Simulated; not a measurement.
# Sn, PBE0: a self-consistent calculation at fixed positions

Program: an electronic-structure code (development build), plane waves with its own PAW datasets. The cell is a known structure type with other elements put in, at an estimated volume. It was generated, and needn't be a real material.

## Input

Lengths are in Å, energies in eV and positions fractional. Keys for the starting density, mixing and convergence are left out.

```yaml
crystal:
  lattice:
    - [-1.870372, 1.870372, 1.870372]
    - [1.870372, -1.870372, 1.870372]
    - [1.870372, 1.870372, -1.870372]
  atoms:
    - { symbol: Sn, position: [0.0, 0.0, 0.0] }
kpoints:
  mp_grid: { grid: [4, 4, 4], shift: [0, 0, 0] }
magnetization:
  spin_polarized: false
scf:
  occupations: { method: fermi_dirac, width: 0.0571 }
hamiltonian:
  pseudopotentials: { kind: paw }
  xc: pbe0
basis:
  ecutwfc: 420
```

## Result

The hybrid ran on the mesh above. Its free energy and density were then corrected to a 7×7×7 mesh, by adding the change that a PBE run showed between the two meshes.

- Free energy: -6027.3286 eV per cell, -6027.3286 eV per atom (its zero depends on the PAW datasets)
- Valence electrons: 14
- k-points at the start of the run: 8
- Spin: not polarised

Electrons near each atom are the smooth valence density's integral over a sphere (radii in Å: Sn 1.40). The spheres may overlap, only waves up to 11 Å⁻¹ are summed, and the values aren't ionic charges.

| Atom | Electrons |
|---|---|
| Sn 1 | 12.13 |

Long-wave Fourier components of the smooth valence density, as its integral over the cell times exp(-iG·r), in electrons:

| h k l | d, Å | Re | Im |
|---|---|---|---|
| 0 0 1 | 2.645 | 7.21 | 0.00 |
| 0 1 0 | 2.645 | 7.21 | 0.00 |
| 0 1 -1 | 2.645 | 7.21 | 0.00 |
| 1 0 0 | 2.645 | 7.21 | 0.00 |
| 1 0 -1 | 2.645 | 7.21 | 0.00 |
| 1 -1 0 | 2.645 | 7.21 | 0.00 |
| 1 -1 -1 | 1.870 | 4.76 | 0.00 |
| 1 1 -1 | 1.870 | 4.76 | 0.00 |
| 1 -1 1 | 1.870 | 4.76 | 0.00 |
| 0 1 1 | 1.527 | 3.42 | 0.00 |
| 0 1 -2 | 1.527 | 3.42 | 0.00 |
| 0 2 -1 | 1.527 | 3.42 | 0.00 |
| 1 0 1 | 1.527 | 3.42 | 0.00 |
| 1 0 -2 | 1.527 | 3.42 | 0.00 |

A later search on this cell and these settings reached a state 45 meV per atom lower, so the state above isn't the ground state.
